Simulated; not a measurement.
# P2ZrH2O6, r2SCAN: a self-consistent calculation at fixed positions

Program: an electronic-structure code (development build), plane waves with its own PAW datasets. The cell is a slab in vacuum. It was generated, and needn't be a real material.

## Input

Lengths are in Å, energies in eV and positions fractional. Keys for the starting density, mixing and convergence are left out.

```yaml
crystal:
  lattice:
    - [5.517335, 0.0, 0.0]
    - [0.323368, 5.523825, 0.0]
    - [0.0, 0.0, 20.83892468]
  atoms:
    - { symbol: P, position: [0.313408, 0.028684, 0.51825069] }
    - { symbol: P, position: [0.670721, 0.567393, 0.4448674] }
    - { symbol: Zr, position: [0.024546, 0.549173, 0.59210947] }
    - { symbol: H, position: [0.548881, 0.063069, 0.51231665] }
    - { symbol: H, position: [0.462265, 0.570193, 0.44292151] }
    - { symbol: O, position: [0.226359, 0.833226, 0.55330647] }
    - { symbol: O, position: [0.199409, 0.058766, 0.44244673] }
    - { symbol: O, position: [0.227421, 0.283349, 0.55082415] }
    - { symbol: O, position: [0.789975, 0.780368, 0.40789053] }
    - { symbol: O, position: [0.831817, 0.546366, 0.50248374] }
    - { symbol: O, position: [0.797188, 0.327274, 0.40992854] }
kpoints:
  mp_grid: { grid: [3, 3, 1], shift: [0.5, 0.0, 0.0] }
magnetization:
  spin_polarized: false
scf:
  occupations: { method: cold, width: 0.0296 }
  lower_state_search: "off"
hamiltonian:
  pseudopotentials: { kind: paw }
  xc: r2scan
efield:
  axis: 3
  dipole_correction: true
basis:
  ecutwfc: 500
```

## Result

- Free energy: -9149.4789 eV per cell, -831.7708 eV per atom (its zero depends on the PAW datasets)
- Energy extrapolated to zero smearing: -9149.4779 eV per cell
- Valence electrons: 60
- k-points at the start of the run: 5
- Spin: not polarised

Electrons near each atom are the smooth valence density's integral over a sphere (radii in Å: P 1.39, Zr 1.40, H 0.66, O 0.95). The spheres may overlap, only waves up to 11 Å⁻¹ are summed, and the values aren't ionic charges.

| Atom | Electrons |
|---|---|
| P 1 | 8.36 |
| P 2 | 8.42 |
| Zr 3 | 9.92 |
| H 4 | 0.82 |
| H 5 | 0.99 |
| O 6 | 6.06 |
| O 7 | 5.54 |
| O 8 | 5.87 |
| O 9 | 5.64 |
| O 10 | 5.91 |
| O 11 | 5.56 |

Long-wave Fourier components of the smooth valence density, as its integral over the cell times exp(-iG·r), in electrons:

| h k l | d, Å | Re | Im |
|---|---|---|---|
| 0 0 1 | 20.839 | -54.0 | 0.14 |
| 0 0 2 | 10.419 | 38.3 | -0.10 |
| 0 0 3 | 6.946 | -18.4 | 0.30 |
| 0 1 0 | 5.524 | -8.33 | 2.95 |
| 1 0 0 | 5.508 | 13.5 | -2.25 |
| 0 1 1 | 5.339 | 5.79 | -6.03 |
| 0 1 -1 | 5.339 | 7.85 | 1.21 |
| 1 0 1 | 5.325 | -2.18 | 6.66 |
| 1 0 -1 | 5.325 | -20.8 | -0.72 |
| 0 0 4 | 5.210 | 0.41 | -1.35 |
| 0 1 2 | 4.880 | -1.39 | 6.72 |
| 0 1 -2 | 4.880 | -4.77 | -4.64 |
| 1 0 2 | 4.869 | -9.73 | -10.5 |
| 1 0 -2 | 4.869 | 22.0 | 1.29 |

This state isn't known to be the ground state.
